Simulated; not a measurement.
# O6B2Sc2, PBE: a self-consistent calculation at fixed positions

Program: an electronic-structure code (development build), plane waves with its own PAW datasets. The cell matches entry 2018876 of the Crystallography Open Database, at 0.992 times its volume per atom.

## Input

Lengths are in Å, energies in eV and positions fractional. Keys for the starting density, mixing and convergence are left out.

```yaml
crystal:
  lattice:
    - [4.735804, 0.0, 0.0]
    - [-2.367902, 4.101328, 0.0]
    - [-2.367902, 1.367109, 5.074263]
  atoms:
    - { symbol: O, position: [0.96038, 0.75, 0.75] }
    - { symbol: O, position: [0.25, 0.46038, 0.75] }
    - { symbol: O, position: [0.53962, 0.03962, 0.75] }
    - { symbol: O, position: [0.03962, 0.25, 0.25] }
    - { symbol: O, position: [0.75, 0.53962, 0.25] }
    - { symbol: O, position: [0.46038, 0.96038, 0.25] }
    - { symbol: B, position: [0.25, 0.75, 0.75] }
    - { symbol: B, position: [0.75, 0.25, 0.25] }
    - { symbol: Sc, position: [0.0, 0.0, 0.0] }
    - { symbol: Sc, position: [0.5, 0.5, 0.5] }
kpoints:
  mp_grid: { grid: [5, 5, 4], shift: [0.5, 0.5, 0.5] }
magnetization:
  spin_polarized: false
scf:
  occupations: { method: fermi_dirac }
  lower_state_search: "off"
hamiltonian:
  pseudopotentials: { kind: paw }
  xc: pbe
basis:
  ecutwfc: 420
```

## Result

- Free energy: -8003.2763 eV per cell, -800.3276 eV per atom (its zero depends on the PAW datasets)
- Energy extrapolated to zero smearing: -8003.2763 eV per cell
- Valence electrons: 64
- k-points at the start of the run: 30
- Spin: not polarised

Electrons near each atom are the smooth valence density's integral over a sphere (radii in Å: O 0.95, B 1.15, Sc 1.40). The spheres may overlap, only waves up to 11 Å⁻¹ are summed, and the values aren't ionic charges.

| Atom | Electrons |
|---|---|
| O 1 | 5.93 |
| O 2 | 5.93 |
| O 3 | 5.93 |
| O 4 | 5.93 |
| O 5 | 5.93 |
| O 6 | 5.93 |
| B 7 | 5.41 |
| B 8 | 5.41 |
| Sc 9 | 9.93 |
| Sc 10 | 9.93 |

Long-wave Fourier components of the smooth valence density, as its integral over the cell times exp(-iG·r), in electrons:

| h k l | d, Å | Re | Im |
|---|---|---|---|
| 0 1 1 | 3.611 | 6.27 | 0.00 |
| 1 0 -1 | 3.611 | 6.27 | 0.00 |
| 1 -1 0 | 3.611 | 6.27 | 0.00 |
| 1 0 1 | 2.790 | 18.2 | 0.00 |
| 1 -1 -2 | 2.790 | 18.2 | 0.00 |
| 0 1 -1 | 2.790 | 18.2 | 0.00 |
| 0 0 2 | 2.537 | -15.2 | 0.00 |
| 1 1 0 | 2.368 | 1.20 | 0.00 |
| 1 -2 -1 | 2.368 | 1.20 | 0.00 |
| 2 -1 -1 | 2.368 | 1.20 | 0.00 |
| 1 1 1 | 2.146 | -16.3 | 0.00 |
| 1 1 -1 | 2.146 | 16.3 | 0.00 |
| 1 -2 0 | 2.146 | -16.3 | 0.00 |
| 1 -2 -2 | 2.146 | 16.3 | 0.00 |

This state isn't known to be the ground state.
